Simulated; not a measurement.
# Hg4Nd2, a composed functional: a self-consistent calculation at fixed positions

Program: an electronic-structure code (development build), plane waves with its own PAW datasets. The cell is disordered. It was generated, and needn't be a real material.

## Input

Lengths are in Å, energies in eV and positions fractional. Keys for the starting density, mixing and convergence are left out.

```yaml
crystal:
  lattice:
    - [4.8751, -0.278024, 0.223894]
    - [0.3722, 6.056398, -0.994436]
    - [-0.559809, 0.40344, 5.109997]
  atoms:
    - { symbol: Hg, position: [0.674271, 0.769177, 0.848989] }
    - { symbol: Hg, position: [0.155486, 0.814023, 0.659605] }
    - { symbol: Hg, position: [0.141533, 0.242751, 0.630686] }
    - { symbol: Hg, position: [0.66777, 0.347903, 0.822397] }
    - { symbol: Nd, position: [0.611584, 0.009754, 0.364299] }
    - { symbol: Nd, position: [0.209694, 0.534472, 0.146483] }
kpoints:
  mp_grid: { grid: [4, 3, 4], shift: [0.5, 0.5, 0.0] }
magnetization:
  spin_polarized: false
scf:
  occupations: { method: fermi_dirac, width: 0.0154 }
  lower_state_search: "off"
hamiltonian:
  pseudopotentials: { kind: paw }
  xc: { exchange: { pbe: 0.52, rpw86: 0.48 }, correlation: pbesol }
basis:
  ecutwfc: 420
```

## Result

- Free energy: -70211.5335 eV per cell, -11701.9223 eV per atom (its zero depends on the PAW datasets)
- Energy extrapolated to zero smearing: -70211.5129 eV per cell
- Valence electrons: 108
- k-points at the start of the run: 24
- Spin: not polarised

Electrons near each atom are the smooth valence density's integral over a sphere (radii in Å: Hg 1.40, Nd 1.40). The spheres may overlap, only waves up to 11 Å⁻¹ are summed, and the values aren't ionic charges.

| Atom | Electrons |
|---|---|
| Hg 1 | 18.91 |
| Hg 2 | 18.88 |
| Hg 3 | 18.87 |
| Hg 4 | 18.87 |
| Nd 5 | 11.61 |
| Nd 6 | 11.58 |

Long-wave Fourier components of the smooth valence density, as its integral over the cell times exp(-iG·r), in electrons:

| h k l | d, Å | Re | Im |
|---|---|---|---|
| 0 1 0 | 6.124 | -0.09 | 3.47 |
| 0 0 1 | 5.124 | -3.87 | 39.1 |
| 1 0 0 | 4.877 | -1.25 | -0.71 |
| 0 1 -1 | 4.117 | -17.1 | 8.43 |
| 1 -1 0 | 3.832 | -0.81 | 3.89 |
| 1 1 0 | 3.798 | -2.05 | 0.62 |
| 0 1 1 | 3.766 | -17.3 | 6.76 |
| 1 0 -1 | 3.659 | -6.49 | 14.1 |
| 1 0 1 | 3.418 | -17.2 | 22.7 |
| 1 1 -1 | 3.224 | -16.9 | -7.06 |
| 1 -1 1 | 3.073 | 18.0 | 12.5 |
| 1 -1 -1 | 3.064 | -13.5 | -11.0 |
| 0 2 0 | 3.062 | -25.2 | 19.4 |
| 1 1 1 | 2.904 | 17.9 | 10.8 |

This state isn't known to be the ground state.
